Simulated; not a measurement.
# Cs2Se6Y2Zn2Cl, a composed functional: a self-consistent calculation at fixed positions

Program: an electronic-structure code (development build), plane waves with its own PAW datasets. The cell is a crystal's, with a point defect. It was generated, and needn't be a real material.

## Input

Lengths are in Å, energies in eV and positions fractional. Keys for the starting density, mixing and convergence are left out.

```yaml
crystal:
  lattice:
    - [4.227871, -0.000325, 0.00795]
    - [2.114556, -7.993213, -0.107348]
    - [-0.020981, -0.153857, -11.223663]
  atoms:
    - { symbol: Cs, position: [0.773932, 0.525962, 0.748819] }
    - { symbol: Cs, position: [0.257372, 0.485601, 0.255562] }
    - { symbol: Se, position: [0.359552, 0.22928, 0.929306] }
    - { symbol: Se, position: [0.609345, 0.754736, 0.441075] }
    - { symbol: Se, position: [0.596041, 0.758516, 0.056224] }
    - { symbol: Se, position: [0.381677, 0.242859, 0.561237] }
    - { symbol: "Y", position: [0.011426, 0.998448, 0.997787] }
    - { symbol: "Y", position: [0.989092, 0.00661, 0.499522] }
    - { symbol: Se, position: [0.021788, 0.900133, 0.748713] }
    - { symbol: Se, position: [0.944586, 0.108261, 0.252083] }
    - { symbol: Zn, position: [0.462756, 0.089181, 0.744322] }
    - { symbol: Zn, position: [0.518689, 0.912004, 0.244084] }
    - { symbol: Cl, position: [0.709243, 0.318387, 0.028262] }
kpoints:
  mp_grid: { grid: [5, 3, 2], shift: [0.5, 0.0, 0.0] }
magnetization:
  spin_polarized: false
scf:
  occupations: { method: fermi_dirac }
  lower_state_search: "off"
hamiltonian:
  pseudopotentials: { kind: paw }
  xc: { exchange: rpbe, correlation: vwn5 }
basis:
  ecutwfc: 420
```

## Result

- Free energy: -60203.7202 eV per cell, -4631.0554 eV per atom (its zero depends on the PAW datasets)
- Energy extrapolated to zero smearing: -60203.6569 eV per cell
- Valence electrons: 167
- k-points at the start of the run: 16
- Spin: not polarised

Electrons near each atom are the smooth valence density's integral over a sphere (radii in Å: Cs 1.40, Se 1.40, Y 1.40, Zn 1.40, Cl 1.28). The spheres may overlap, only waves up to 11 Å⁻¹ are summed, and the values aren't ionic charges.

| Atom | Electrons |
|---|---|
| Cs 1 | 6.72 |
| Cs 2 | 6.74 |
| Se 3 | 15.42 |
| Se 4 | 15.11 |
| Se 5 | 15.16 |
| Se 6 | 15.17 |
| Y 7 | 8.84 |
| Y 8 | 8.72 |
| Se 9 | 15.18 |
| Se 10 | 15.18 |
| Zn 11 | 11.40 |
| Zn 12 | 11.23 |
| Cl 13 | 6.47 |

Long-wave Fourier components of the smooth valence density, as its integral over the cell times exp(-iG·r), in electrons:

| h k l | d, Å | Re | Im |
|---|---|---|---|
| 0 0 1 | 11.220 | 5.55 | 0.41 |
| 0 1 0 | 7.991 | 48.6 | -6.02 |
| 0 1 1 | 6.596 | 12.2 | -2.19 |
| 0 1 -1 | 6.426 | -14.1 | -5.55 |
| 0 0 2 | 5.610 | 0.72 | -1.31 |
| 0 1 2 | 4.652 | -13.0 | -1.91 |
| 0 1 -2 | 4.533 | -11.8 | -2.56 |
| 1 1 0 | 4.088 | -13.9 | -4.10 |
| 1 0 0 | 4.087 | -19.2 | 2.98 |
| 0 2 0 | 3.995 | -16.0 | -0.21 |
| 1 0 -1 | 3.853 | -14.6 | -0.11 |
| 1 1 1 | 3.845 | -18.1 | -10.0 |
| 1 1 -1 | 3.836 | 25.0 | 0.83 |
| 1 0 1 | 3.827 | 13.4 | 4.26 |

This state isn't known to be the ground state.
